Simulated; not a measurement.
# S8Tl4PdC2, a composed functional: a self-consistent calculation at fixed positions

Program: an electronic-structure code (development build), plane waves with its own PAW datasets. The cell is a crystal's, with a point defect. It was generated, and needn't be a real material.

## Input

Lengths are in Å, energies in eV and positions fractional. Keys for the starting density, mixing and convergence are left out.

```yaml
crystal:
  lattice:
    - [6.445281, -0.130274, -0.03475]
    - [-0.13451, 6.770402, -0.149253]
    - [-0.663701, -0.192861, 9.131355]
  atoms:
    - { symbol: S, position: [0.88383, 0.490137, 0.235743] }
    - { symbol: S, position: [0.116818, 0.989411, 0.771982] }
    - { symbol: S, position: [0.110886, 0.516181, 0.769648] }
    - { symbol: S, position: [0.887504, 0.015448, 0.23288] }
    - { symbol: Tl, position: [0.435891, 0.243752, 0.149315] }
    - { symbol: Tl, position: [0.577839, 0.744741, 0.845061] }
    - { symbol: S, position: [0.300161, 0.257284, 0.518673] }
    - { symbol: S, position: [0.693196, 0.744, 0.485144] }
    - { symbol: Pd, position: [0.994801, 0.499617, 0.99674] }
    - { symbol: C, position: [0.282263, 0.258831, 0.733482] }
    - { symbol: C, position: [0.711315, 0.752334, 0.27175] }
    - { symbol: Tl, position: [0.790939, 0.255689, 0.53695] }
    - { symbol: Tl, position: [0.214386, 0.7583, 0.465186] }
    - { symbol: S, position: [0.555432, 0.258298, 0.838018] }
    - { symbol: S, position: [0.426457, 0.749707, 0.154718] }
kpoints:
  mp_grid: { grid: [3, 3, 2], shift: [0.5, 0.5, 0.5] }
magnetization:
  spin_polarized: false
scf:
  occupations: { method: fermi_dirac, width: 0.0346 }
  lower_state_search: "off"
hamiltonian:
  pseudopotentials: { kind: paw }
  xc: { exchange: r2scan, correlation: pbe }
basis:
  ecutwfc: 500
```

## Result

- Free energy: -60556.1325 eV per cell, -4037.0755 eV per atom (its zero depends on the PAW datasets)
- Energy extrapolated to zero smearing: -60556.1054 eV per cell
- Valence electrons: 126
- k-points at the start of the run: 9
- Spin: not polarised

Electrons near each atom are the smooth valence density's integral over a sphere (radii in Å: S 1.32, Tl 1.40, Pd 1.40, C 1.06). The spheres may overlap, only waves up to 11 Å⁻¹ are summed, and the values aren't ionic charges.

| Atom | Electrons |
|---|---|
| S 1 | 5.20 |
| S 2 | 5.04 |
| S 3 | 5.26 |
| S 4 | 5.05 |
| Tl 5 | 11.09 |
| Tl 6 | 11.09 |
| S 7 | 5.19 |
| S 8 | 5.20 |
| Pd 9 | 17.14 |
| C 10 | 3.49 |
| C 11 | 3.40 |
| Tl 12 | 11.05 |
| Tl 13 | 11.04 |
| S 14 | 5.25 |
| S 15 | 5.14 |

Long-wave Fourier components of the smooth valence density, as its integral over the cell times exp(-iG·r), in electrons:

| h k l | d, Å | Re | Im |
|---|---|---|---|
| 0 0 1 | 9.121 | 4.21 | 0.98 |
| 0 1 0 | 6.761 | -16.8 | 0.02 |
| 1 0 0 | 6.421 | 2.64 | 0.69 |
| 0 1 -1 | 5.552 | -16.8 | 1.27 |
| 1 0 -1 | 5.458 | -4.43 | 0.00 |
| 0 1 1 | 5.319 | -13.6 | -1.76 |
| 1 0 1 | 5.065 | 4.47 | 0.72 |
| 1 -1 0 | 4.760 | -15.3 | -1.60 |
| 0 0 2 | 4.560 | 8.22 | 0.50 |
| 1 1 0 | 4.559 | -13.4 | -1.68 |
| 1 -1 -1 | 4.268 | 3.58 | -2.03 |
| 1 1 -1 | 4.226 | -31.9 | 1.64 |
| 1 -1 1 | 4.174 | -8.13 | 0.36 |
| 1 1 1 | 3.943 | -19.5 | 0.08 |

This state isn't known to be the ground state.
